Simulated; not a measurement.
# Ca2Al2F10O, a composed functional: a self-consistent calculation at fixed positions

Program: an electronic-structure code (development build), plane waves with its own PAW datasets. The cell is a crystal's, with a point defect. It was generated, and needn't be a real material.

## Input

Lengths are in Å, energies in eV and positions fractional. Keys for the starting density, mixing and convergence are left out.

```yaml
crystal:
  lattice:
    - [4.681228, 3.444201, 0.034236]
    - [4.397613, -3.053058, -0.077517]
    - [3.274523, 0.02186, -7.002482]
  atoms:
    - { symbol: Ca, position: [0.52899, 0.455766, 0.755467] }
    - { symbol: Ca, position: [0.465282, 0.54771, 0.251626] }
    - { symbol: Al, position: [0.013138, 0.999473, 0.998243] }
    - { symbol: Al, position: [0.005046, 0.990116, 0.476962] }
    - { symbol: F, position: [0.924648, 0.05297, 0.76225] }
    - { symbol: F, position: [0.046401, 0.951578, 0.257787] }
    - { symbol: F, position: [0.701082, 0.315692, 0.029537] }
    - { symbol: F, position: [0.717427, 0.286862, 0.463923] }
    - { symbol: F, position: [0.29164, 0.705303, 0.978801] }
    - { symbol: F, position: [0.27661, 0.726255, 0.509553] }
    - { symbol: F, position: [0.774226, 0.788261, 0.117482] }
    - { symbol: F, position: [0.203289, 0.253714, 0.374783] }
    - { symbol: F, position: [0.216679, 0.221346, 0.877994] }
    - { symbol: F, position: [0.805803, 0.767566, 0.61711] }
    - { symbol: O, position: [0.940688, 0.689152, 0.841299] }
kpoints:
  mp_grid: { grid: [4, 4, 3], shift: [0.5, 0.0, 0.0] }
magnetization:
  spin_polarized: false
scf:
  occupations: { method: fermi_dirac }
  lower_state_search: "off"
hamiltonian:
  pseudopotentials: { kind: paw }
  xc: { exchange: { b88: 0.52, slater: 0.48 }, correlation: lyp }
basis:
  ecutwfc: 420
```

## Result

- Free energy: -13182.1013 eV per cell, -878.8068 eV per atom (its zero depends on the PAW datasets)
- Energy extrapolated to zero smearing: -13181.9751 eV per cell
- Valence electrons: 102
- k-points at the start of the run: 24
- Spin: not polarised

Electrons near each atom are the smooth valence density's integral over a sphere (radii in Å: Ca 1.40, Al 1.40, F 0.96, O 0.95). The spheres may overlap, only waves up to 11 Å⁻¹ are summed, and the values aren't ionic charges.

| Atom | Electrons |
|---|---|
| Ca 1 | 8.34 |
| Ca 2 | 8.48 |
| Al 3 | 3.51 |
| Al 4 | 4.42 |
| F 5 | 6.68 |
| F 6 | 6.79 |
| F 7 | 6.69 |
| F 8 | 6.72 |
| F 9 | 6.73 |
| F 10 | 6.76 |
| F 11 | 6.71 |
| F 12 | 6.71 |
| F 13 | 6.74 |
| F 14 | 6.74 |
| O 15 | 5.27 |

Long-wave Fourier components of the smooth valence density, as its integral over the cell times exp(-iG·r), in electrons:

| h k l | d, Å | Re | Im |
|---|---|---|---|
| 0 0 1 | 6.984 | 3.60 | 2.83 |
| 1 0 0 | 5.324 | 5.26 | 2.44 |
| 0 1 0 | 4.862 | -5.25 | 5.33 |
| 1 0 1 | 4.862 | -5.18 | 5.83 |
| 0 1 1 | 4.649 | -1.41 | 1.15 |
| 1 1 1 | 4.460 | -6.84 | -3.31 |
| 1 1 0 | 4.090 | 25.9 | 5.00 |
| 1 0 -1 | 3.800 | 4.82 | -2.57 |
| 0 1 -1 | 3.550 | -1.26 | 3.00 |
| 1 1 2 | 3.497 | 4.95 | -2.59 |
| 0 0 2 | 3.492 | -1.00 | 7.98 |
| 1 0 2 | 3.327 | 16.7 | 3.42 |
| 0 1 2 | 3.311 | 15.8 | -1.42 |
| 1 -1 0 | 3.238 | 22.5 | -3.81 |

This state isn't known to be the ground state.
